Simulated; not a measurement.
# Li3LaSbBi, RPBE: a self-consistent calculation at fixed positions

Program: an electronic-structure code (development build), plane waves with its own PAW datasets. The cell is a crystal's, with a point defect. It was generated, and needn't be a real material.

## Input

Lengths are in Å, energies in eV and positions fractional. Keys for the starting density, mixing and convergence are left out.

```yaml
crystal:
  lattice:
    - [4.648408, 0.008769, -0.055647]
    - [-2.316609, 3.947243, 0.025546]
    - [-0.08929, -0.004219, 7.489188]
  atoms:
    - { symbol: Li, position: [0.332278, 0.67704, 0.65054] }
    - { symbol: Li, position: [0.663519, 0.335016, 0.357056] }
    - { symbol: Li, position: [0.003512, 0.008547, 0.492856] }
    - { symbol: La, position: [0.007449, 0.000454, 0.993747] }
    - { symbol: Sb, position: [0.334163, 0.664328, 0.260842] }
    - { symbol: Bi, position: [0.672701, 0.355219, 0.75152] }
kpoints:
  mp_grid: { grid: [5, 5, 3], shift: [0.0, 0.0, 0.0] }
magnetization:
  spin_polarized: false
scf:
  occupations: { method: fermi_dirac, width: 0.0767 }
  lower_state_search: "off"
hamiltonian:
  pseudopotentials: { kind: paw }
  xc: rpbe
basis:
  ecutwfc: 420
```

## Result

- Free energy: -25785.9795 eV per cell, -4297.6632 eV per atom (its zero depends on the PAW datasets)
- Energy extrapolated to zero smearing: -25785.9766 eV per cell
- Valence electrons: 50
- k-points at the start of the run: 38
- Spin: not polarised

Electrons near each atom are the smooth valence density's integral over a sphere (radii in Å: Li 1.40, La 1.40, Sb 1.40, Bi 1.40). The spheres may overlap, only waves up to 11 Å⁻¹ are summed, and the values aren't ionic charges.

| Atom | Electrons |
|---|---|
| Li 1 | 2.79 |
| Li 2 | 2.77 |
| Li 3 | 2.53 |
| La 4 | 8.20 |
| Sb 5 | 13.23 |
| Bi 6 | 13.08 |

Long-wave Fourier components of the smooth valence density, as its integral over the cell times exp(-iG·r), in electrons:

| h k l | d, Å | Re | Im |
|---|---|---|---|
| 0 0 1 | 7.488 | 2.36 | 0.09 |
| 1 0 0 | 4.013 | -4.52 | -0.72 |
| 1 -1 0 | 3.999 | -3.76 | -0.09 |
| 0 1 0 | 3.952 | -5.97 | 1.25 |
| 0 0 2 | 3.744 | -13.9 | 2.30 |
| 1 0 -1 | 3.568 | 19.0 | -0.42 |
| 1 -1 -1 | 3.558 | -10.0 | -1.84 |
| 1 0 1 | 3.506 | -9.51 | 1.29 |
| 1 -1 1 | 3.499 | 19.1 | 0.14 |
| 0 1 -1 | 3.496 | -8.59 | -0.20 |
| 0 1 1 | 3.493 | 17.5 | -0.89 |
| 1 0 -2 | 2.767 | 15.3 | 0.92 |
| 1 -1 -2 | 2.761 | 10.4 | -0.81 |
| 0 1 -2 | 2.719 | 11.7 | -1.26 |

This state isn't known to be the ground state.
